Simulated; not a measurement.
# Cd2Sb2Sr2, PBE: a self-consistent calculation at fixed positions

Program: an electronic-structure code (development build), plane waves with its own PAW datasets. The cell is a known structure type with other elements put in, then strained and with its atoms displaced. It was generated, and needn't be a real material.

## Input

Lengths are in Å, energies in eV and positions fractional. Keys for the starting density, mixing and convergence are left out.

```yaml
crystal:
  lattice:
    - [2.520105, 4.353558, -0.009025]
    - [-2.499175, 4.341473, 0.001502]
    - [-0.018861, -0.007783, 8.985907]
  atoms:
    - { symbol: Cd, position: [0.029359, 0.059153, 0.012656] }
    - { symbol: Cd, position: [0.847396, 0.069869, 0.487833] }
    - { symbol: Sb, position: [0.31863, 0.37747, 0.749514] }
    - { symbol: Sb, position: [0.659379, 0.731585, 0.233023] }
    - { symbol: Sr, position: [0.289274, 0.32059, 0.237612] }
    - { symbol: Sr, position: [0.653996, 0.726312, 0.749315] }
kpoints:
  mp_grid: { grid: [4, 4, 2], shift: [0.0, 0.0, 0.5] }
magnetization:
  spin_polarized: false
scf:
  occupations: { method: fermi_dirac }
  lower_state_search: "off"
hamiltonian:
  pseudopotentials: { kind: paw }
  xc: pbe
basis:
  ecutwfc: 420
```

## Result

- Free energy: -36565.9124 eV per cell, -6094.3187 eV per atom (its zero depends on the PAW datasets)
- Energy extrapolated to zero smearing: -36565.8822 eV per cell
- Valence electrons: 90
- k-points at the start of the run: 16
- Spin: not polarised

Electrons near each atom are the smooth valence density's integral over a sphere (radii in Å: Cd 1.40, Sb 1.40, Sr 1.40). The spheres may overlap, only waves up to 11 Å⁻¹ are summed, and the values aren't ionic charges.

| Atom | Electrons |
|---|---|
| Cd 1 | 18.62 |
| Cd 2 | 18.62 |
| Sb 3 | 13.23 |
| Sb 4 | 13.28 |
| Sr 5 | 8.30 |
| Sr 6 | 8.18 |

Long-wave Fourier components of the smooth valence density, as its integral over the cell times exp(-iG·r), in electrons:

| h k l | d, Å | Re | Im |
|---|---|---|---|
| 0 0 1 | 8.986 | 2.11 | -2.84 |
| 0 0 2 | 4.493 | -3.93 | -3.76 |
| 1 0 0 | 4.356 | 9.15 | 8.59 |
| 1 1 0 | 4.348 | 5.48 | 2.73 |
| 0 1 0 | 4.338 | 16.7 | -8.92 |
| 1 0 -1 | 3.927 | -3.23 | -12.5 |
| 1 1 -1 | 3.916 | 7.64 | -19.3 |
| 1 0 1 | 3.913 | 14.5 | -17.6 |
| 1 1 1 | 3.911 | -10.7 | -13.5 |
| 0 1 1 | 3.911 | 6.01 | -5.43 |
| 0 1 -1 | 3.902 | -5.78 | 8.73 |
| 1 0 -2 | 3.135 | 35.2 | 9.89 |
| 1 1 -2 | 3.127 | 43.7 | -5.33 |
| 0 1 2 | 3.125 | 36.8 | -13.3 |

This state isn't known to be the ground state.
